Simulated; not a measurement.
# Sc3SnSi, PBE: a self-consistent calculation at fixed positions

Program: an electronic-structure code (development build), plane waves with its own PAW datasets. The cell is a known structure type with other elements put in, then strained and with its atoms displaced. It was generated, and needn't be a real material.

## Input

Lengths are in Å, energies in eV and positions fractional. Keys for the starting density, mixing and convergence are left out.

```yaml
crystal:
  lattice:
    - [4.696699, -0.045506, -0.077002]
    - [-0.045506, 4.815413, -0.205679]
    - [-0.077002, -0.205679, 4.779927]
  atoms:
    - { symbol: Sc, position: [0.971399, 0.484876, 0.471139] }
    - { symbol: Sc, position: [0.538808, 0.050021, 0.541137] }
    - { symbol: Sc, position: [0.511691, 0.47771, 0.973768] }
    - { symbol: Sn, position: [0.981759, 0.981418, 0.985605] }
    - { symbol: Si, position: [0.495481, 0.516626, 0.520517] }
kpoints:
  mp_grid: { grid: [4, 4, 4], shift: [0.0, 0.5, 0.5] }
magnetization:
  spin_polarized: false
scf:
  occupations: { method: fermi_dirac }
  lower_state_search: "off"
hamiltonian:
  pseudopotentials: { kind: paw }
  xc: pbe
basis:
  ecutwfc: 420
```

## Result

- Free energy: -13067.6933 eV per cell, -2613.5387 eV per atom (its zero depends on the PAW datasets)
- Energy extrapolated to zero smearing: -13067.6473 eV per cell
- Valence electrons: 51
- k-points at the start of the run: 32
- Spin: not polarised

Electrons near each atom are the smooth valence density's integral over a sphere (radii in Å: Sc 1.40, Sn 1.40, Si 1.40). The spheres may overlap, only waves up to 11 Å⁻¹ are summed, and the values aren't ionic charges.

| Atom | Electrons |
|---|---|
| Sc 1 | 9.81 |
| Sc 2 | 9.81 |
| Sc 3 | 9.83 |
| Sn 4 | 12.23 |
| Si 5 | 4.26 |

Long-wave Fourier components of the smooth valence density, as its integral over the cell times exp(-iG·r), in electrons:

| h k l | d, Å | Re | Im |
|---|---|---|---|
| 0 1 0 | 4.801 | -0.51 | -3.15 |
| 0 0 1 | 4.765 | 0.14 | 3.41 |
| 1 0 0 | 4.694 | -0.07 | 5.41 |
| 0 1 -1 | 3.538 | 3.94 | 0.33 |
| 1 0 -1 | 3.402 | 3.93 | 2.23 |
| 1 -1 0 | 3.393 | 3.61 | -2.46 |
| 1 1 0 | 3.321 | 4.70 | 4.16 |
| 1 0 1 | 3.289 | 2.98 | -4.73 |
| 0 1 1 | 3.245 | 4.44 | 4.93 |
| 1 1 -1 | 2.838 | 24.5 | -0.82 |
| 1 -1 1 | 2.812 | 24.3 | 0.92 |
| 1 -1 -1 | 2.717 | 23.2 | -1.67 |
| 1 1 1 | 2.624 | 20.3 | 2.09 |
| 0 2 0 | 2.401 | 20.8 | 1.00 |

This state isn't known to be the ground state.
